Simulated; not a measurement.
# Mg2Ga4O8, a composed functional: a self-consistent calculation at fixed positions

Program: an electronic-structure code (development build), plane waves with its own PAW datasets. The cell is a known structure type with other elements put in, at an estimated volume. It was generated, and needn't be a real material.

## Input

Lengths are in Å, energies in eV and positions fractional. Keys for the starting density, mixing and convergence are left out.

```yaml
crystal:
  lattice:
    - [0.0, 4.179762, 4.179762]
    - [4.179762, 0.0, 4.179762]
    - [4.179762, 4.179762, 0.0]
  atoms:
    - { symbol: Mg, position: [0.125, 0.125, 0.125] }
    - { symbol: Mg, position: [0.875, 0.875, 0.875] }
    - { symbol: Ga, position: [0.5, 0.5, 0.5] }
    - { symbol: Ga, position: [0.0, 0.5, 0.5] }
    - { symbol: Ga, position: [0.5, 0.5, 0.0] }
    - { symbol: Ga, position: [0.5, 0.0, 0.5] }
    - { symbol: O, position: [0.2633, 0.2633, 0.2633] }
    - { symbol: O, position: [0.2899, 0.7367, 0.7367] }
    - { symbol: O, position: [0.2633, 0.2633, 0.7101] }
    - { symbol: O, position: [0.7367, 0.2899, 0.7367] }
    - { symbol: O, position: [0.7101, 0.2633, 0.2633] }
    - { symbol: O, position: [0.7367, 0.7367, 0.7367] }
    - { symbol: O, position: [0.2633, 0.7101, 0.2633] }
    - { symbol: O, position: [0.7367, 0.7367, 0.2899] }
kpoints:
  mp_grid: { grid: [4, 4, 4], shift: [0.0, 0.0, 0.0] }
magnetization:
  spin_polarized: false
scf:
  occupations: { method: fermi_dirac }
  lower_state_search: "off"
hamiltonian:
  pseudopotentials: { kind: paw }
  xc: { exchange: { b88: 0.6, rpw86: 0.4 }, correlation: lda }
basis:
  ecutwfc: 420
```

## Result

- Free energy: -23860.5672 eV per cell, -1704.3262 eV per atom (its zero depends on the PAW datasets)
- Energy extrapolated to zero smearing: -23860.5672 eV per cell
- Valence electrons: 120
- k-points at the start of the run: 8
- Spin: not polarised

Electrons near each atom are the smooth valence density's integral over a sphere (radii in Å: Mg 1.40, Ga 1.40, O 0.95). The spheres may overlap, only waves up to 11 Å⁻¹ are summed, and the values aren't ionic charges.

| Atom | Electrons |
|---|---|
| Mg 1 | 9.53 |
| Mg 2 | 9.53 |
| Ga 3 | 12.95 |
| Ga 4 | 12.95 |
| Ga 5 | 12.95 |
| Ga 6 | 12.95 |
| O 7 | 5.84 |
| O 8 | 5.84 |
| O 9 | 5.84 |
| O 10 | 5.84 |
| O 11 | 5.84 |
| O 12 | 5.84 |
| O 13 | 5.84 |
| O 14 | 5.84 |

Long-wave Fourier components of the smooth valence density, as its integral over the cell times exp(-iG·r), in electrons:

| h k l | d, Å | Re | Im |
|---|---|---|---|
| 0 0 1 | 4.826 | -15.4 | 0.00 |
| 0 1 0 | 4.826 | -15.4 | 0.00 |
| 1 0 0 | 4.826 | -15.4 | 0.00 |
| 1 1 1 | 4.826 | 15.4 | 0.00 |
| 1 2 1 | 2.955 | -15.1 | 0.00 |
| 2 1 1 | 2.955 | -15.1 | 0.00 |
| 0 1 -1 | 2.955 | 15.1 | 0.00 |
| 1 0 -1 | 2.955 | 15.1 | 0.00 |
| 1 1 2 | 2.955 | -15.1 | 0.00 |
| 1 -1 0 | 2.955 | 15.1 | 0.00 |
| 0 1 2 | 2.521 | -24.4 | 0.00 |
| 0 2 1 | 2.521 | -24.4 | 0.00 |
| 1 0 2 | 2.521 | -24.4 | 0.00 |
| 1 1 -1 | 2.521 | 24.4 | 0.00 |

This state isn't known to be the ground state.
